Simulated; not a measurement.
# GdB2Co3, PBE: a self-consistent calculation at fixed positions

Program: an electronic-structure code (development build), plane waves with its own PAW datasets. The cell is strained, with displaced atoms. It was generated, and needn't be a real material.

## Input

Lengths are in Å, energies in eV and positions fractional. Keys for the starting density, mixing and convergence are left out.

```yaml
crystal:
  lattice:
    - [2.501058, 4.327695, 0.052979]
    - [-2.55781, 4.36046, 0.008386]
    - [0.026708, 0.02122, 3.090821]
  atoms:
    - { symbol: Gd, position: [0.014781, 0.990296, 0.975346] }
    - { symbol: B, position: [0.357263, 0.321129, 0.987994] }
    - { symbol: B, position: [0.666909, 0.671604, 0.980747] }
    - { symbol: Co, position: [0.482312, 0.525418, 0.478759] }
    - { symbol: Co, position: [0.492718, 0.004724, 0.531089] }
    - { symbol: Co, position: [0.015207, 0.483825, 0.473724] }
kpoints:
  mp_grid: { grid: [4, 4, 6], shift: [0.0, 0.0, 0.5] }
magnetization:
  spin_polarized: true
scf:
  occupations: { method: fermi_dirac }
hamiltonian:
  pseudopotentials: { kind: paw }
  xc: pbe
basis:
  ecutwfc: 420
```

## Result

- Free energy: -25025.0143 eV per cell, -4170.8357 eV per atom (its zero depends on the PAW datasets)
- Energy extrapolated to zero smearing: -25024.9477 eV per cell
- Valence electrons: 75
- k-points at the start of the run: 48
- Spin: collinear
- Total spin moment of the cell: about 6.8 μB

Electrons near each atom are the smooth valence density's integral over a sphere (radii in Å: Gd 1.40, B 1.15, Co 1.39). The spheres may overlap, only waves up to 11 Å⁻¹ are summed, and the values aren't ionic charges. The spin moments are the program's own, from other spheres that don't overlap.

| Atom | Electrons | Spin moment, μB |
|---|---|---|
| Gd 1 | 15.89 | 6.91 |
| B 2 | 2.97 | -0.01 |
| B 3 | 2.91 | -0.01 |
| Co 4 | 17.30 | -0.09 |
| Co 5 | 17.36 | -0.06 |
| Co 6 | 17.19 | -0.09 |

Long-wave Fourier components of the smooth valence density, as its integral over the cell times exp(-iG·r), in electrons:

| h k l | d, Å | Re | Im |
|---|---|---|---|
| 0 1 0 | 4.396 | -2.76 | 1.20 |
| 1 0 0 | 4.346 | -3.48 | -4.77 |
| 1 1 0 | 4.343 | -3.15 | -1.36 |
| 0 0 1 | 3.090 | -24.4 | 0.64 |
| 1 0 1 | 2.545 | 18.7 | 0.77 |
| 0 1 -1 | 2.538 | 19.1 | -6.75 |
| 1 1 1 | 2.535 | 19.0 | -0.04 |
| 1 -1 0 | 2.529 | -1.04 | 2.87 |
| 1 2 0 | 2.527 | -0.57 | 3.95 |
| 0 1 1 | 2.518 | 18.9 | 7.06 |
| 1 1 -1 | 2.501 | 18.7 | 1.21 |
| 2 1 0 | 2.499 | -0.87 | -0.32 |
| 1 0 -1 | 2.493 | 18.8 | 3.47 |
| 0 2 0 | 2.198 | 36.7 | -0.91 |

This state isn't known to be the ground state.
